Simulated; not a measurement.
# S2Te2As, HSE06: a self-consistent calculation at fixed positions

Program: an electronic-structure code (development build), plane waves with its own PAW datasets. The cell is a crystal's, with a point defect. It was generated, and needn't be a real material.

## Input

Lengths are in Å, energies in eV and positions fractional. Keys for the starting density, mixing and convergence are left out.

```yaml
crystal:
  lattice:
    - [-3.243556, 6.381413, 3.16083]
    - [3.149989, -0.030611, 3.128484]
    - [3.166907, 3.176147, -0.047529]
  atoms:
    - { symbol: S, position: [0.004999, 0.993418, 0.975781] }
    - { symbol: S, position: [0.515224, 0.516794, 0.994027] }
    - { symbol: Te, position: [0.248811, 0.752808, 0.441323] }
    - { symbol: Te, position: [0.772134, 0.281139, 0.487192] }
    - { symbol: As, position: [0.167159, 0.386475, 0.23597] }
kpoints:
  mp_grid: { grid: [2, 3, 3], shift: [0, 0, 0] }
magnetization:
  spin_polarized: false
scf:
  occupations: { method: cold, width: 0.0178 }
hamiltonian:
  pseudopotentials: { kind: paw }
  xc: hse06
basis:
  ecutwfc: 420
```

## Result

The hybrid ran on the mesh above. Its free energy and density were then corrected to a 3×5×5 mesh, by adding the change that a PBE run showed between the two meshes.

- Free energy: -20626.9225 eV per cell, -4125.3845 eV per atom (its zero depends on the PAW datasets)
- Valence electrons: 59
- k-points at the start of the run: 10
- Spin: not polarised

Electrons near each atom are the smooth valence density's integral over a sphere (radii in Å: S 1.32, Te 1.40, As 1.40). The spheres may overlap, only waves up to 11 Å⁻¹ are summed, and the values aren't ionic charges.

| Atom | Electrons |
|---|---|
| S 1 | 5.09 |
| S 2 | 5.04 |
| Te 3 | 14.14 |
| Te 4 | 13.74 |
| As 5 | 14.11 |

Long-wave Fourier components of the smooth valence density, as its integral over the cell times exp(-iG·r), in electrons:

| h k l | d, Å | Re | Im |
|---|---|---|---|
| 1 0 0 | 7.386 | 8.94 | -11.7 |
| 1 0 1 | 3.852 | -14.1 | -6.59 |
| 0 1 0 | 3.809 | -10.5 | -6.63 |
| 0 1 1 | 3.801 | -3.17 | 9.31 |
| 0 0 1 | 3.694 | -13.1 | -15.3 |
| 2 0 0 | 3.693 | -20.1 | -7.73 |
| 1 -1 0 | 3.668 | -12.7 | 9.93 |
| 1 1 1 | 3.621 | -11.1 | 9.70 |
| 2 0 1 | 3.191 | 15.0 | 5.99 |
| 1 -1 -1 | 3.181 | 14.6 | -1.39 |
| 1 1 0 | 3.160 | 14.7 | -0.41 |
| 1 0 -1 | 2.939 | 10.2 | 3.66 |
| 2 -1 0 | 2.931 | 8.25 | 3.21 |
| 2 1 1 | 2.887 | 2.71 | 3.70 |

This state isn't known to be the ground state.
